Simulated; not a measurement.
# HoZrIn2Au4, a composed functional +U: a self-consistent calculation at fixed positions

Program: an electronic-structure code (development build), plane waves with its own PAW datasets. The cell is a crystal's, with a point defect. It was generated, and needn't be a real material.

## Input

Lengths are in Å, energies in eV and positions fractional. Keys for the starting density, mixing and convergence are left out.

```yaml
crystal:
  lattice:
    - [-6.721842, 3.428298, 3.261517]
    - [3.289882, -0.181714, 3.301154]
    - [3.210072, 3.228504, -0.101904]
  atoms:
    - { symbol: Ho, position: [0.258682, 0.707045, 0.807866] }
    - { symbol: Zr, position: [0.719307, 0.277198, 0.222241] }
    - { symbol: In, position: [0.990021, 0.007699, 0.994151] }
    - { symbol: In, position: [0.499055, 0.487046, 0.46439] }
    - { symbol: Au, position: [0.136848, 0.382218, 0.387949] }
    - { symbol: Au, position: [0.596166, 0.82006, 0.912786] }
    - { symbol: Au, position: [0.412227, 0.095594, 0.158679] }
    - { symbol: Au, position: [0.893264, 0.62406, 0.64428] }
kpoints:
  mp_grid: { grid: [3, 5, 5], shift: [0.5, 0.0, 0.0] }
magnetization:
  spin_polarized: false
scf:
  occupations: { method: methfessel_paxton, width: 0.138 }
hamiltonian:
  pseudopotentials: { kind: paw }
  xc: { exchange: { rpbe: 0.16, rpw86: 0.84 }, correlation: pbe }
  hubbard:
    projectors: all-electron-ortho-atomic
    sites: [{ species: Ho, l: f, u_eff: 6.31 }]
basis:
  ecutwfc: 420
```

## Result

- Free energy: -79742.8060 eV per cell, -9967.8508 eV per atom (its zero depends on the PAW datasets)
- Energy extrapolated to zero smearing: -79742.8057 eV per cell
- Valence electrons: 135
- k-points at the start of the run: 38
- Spin: not polarised

Electrons near each atom are the smooth valence density's integral over a sphere (radii in Å: Ho 1.40, Zr 1.40, In 1.40, Au 1.40). The spheres may overlap, only waves up to 11 Å⁻¹ are summed, and the values aren't ionic charges.

| Atom | Electrons |
|---|---|
| Ho 1 | 19.26 |
| Zr 2 | 10.30 |
| In 3 | 11.62 |
| In 4 | 11.88 |
| Au 5 | 18.04 |
| Au 6 | 18.24 |
| Au 7 | 18.29 |
| Au 8 | 18.02 |

Eigenvalues of the Hubbard occupation matrices (for one spin):

- Ho 1 4f: 0.01 0.18 1.00 1.00 1.00 1.00 1.00

Long-wave Fourier components of the smooth valence density, as its integral over the cell times exp(-iG·r), in electrons:

| h k l | d, Å | Re | Im |
|---|---|---|---|
| 1 0 0 | 7.689 | -7.25 | -9.88 |
| 0 1 0 | 4.062 | -8.57 | 11.8 |
| 0 0 1 | 3.996 | 7.52 | 2.96 |
| 1 -1 0 | 3.954 | -8.58 | 3.76 |
| 1 -1 -1 | 3.893 | -1.31 | 9.99 |
| 2 0 0 | 3.845 | 7.94 | -0.73 |
| 1 0 -1 | 3.830 | -10.5 | -7.82 |
| 0 1 1 | 3.676 | -6.87 | 3.88 |
| 1 0 1 | 3.316 | -13.6 | 10.4 |
| 1 1 0 | 3.313 | -11.8 | 1.23 |
| 2 -1 -1 | 3.301 | -12.6 | 4.97 |
| 2 -1 0 | 3.145 | 14.2 | 10.2 |
| 2 0 -1 | 3.050 | 6.24 | 6.76 |
| 1 1 1 | 2.938 | 7.92 | 2.04 |

This state isn't known to be the ground state.
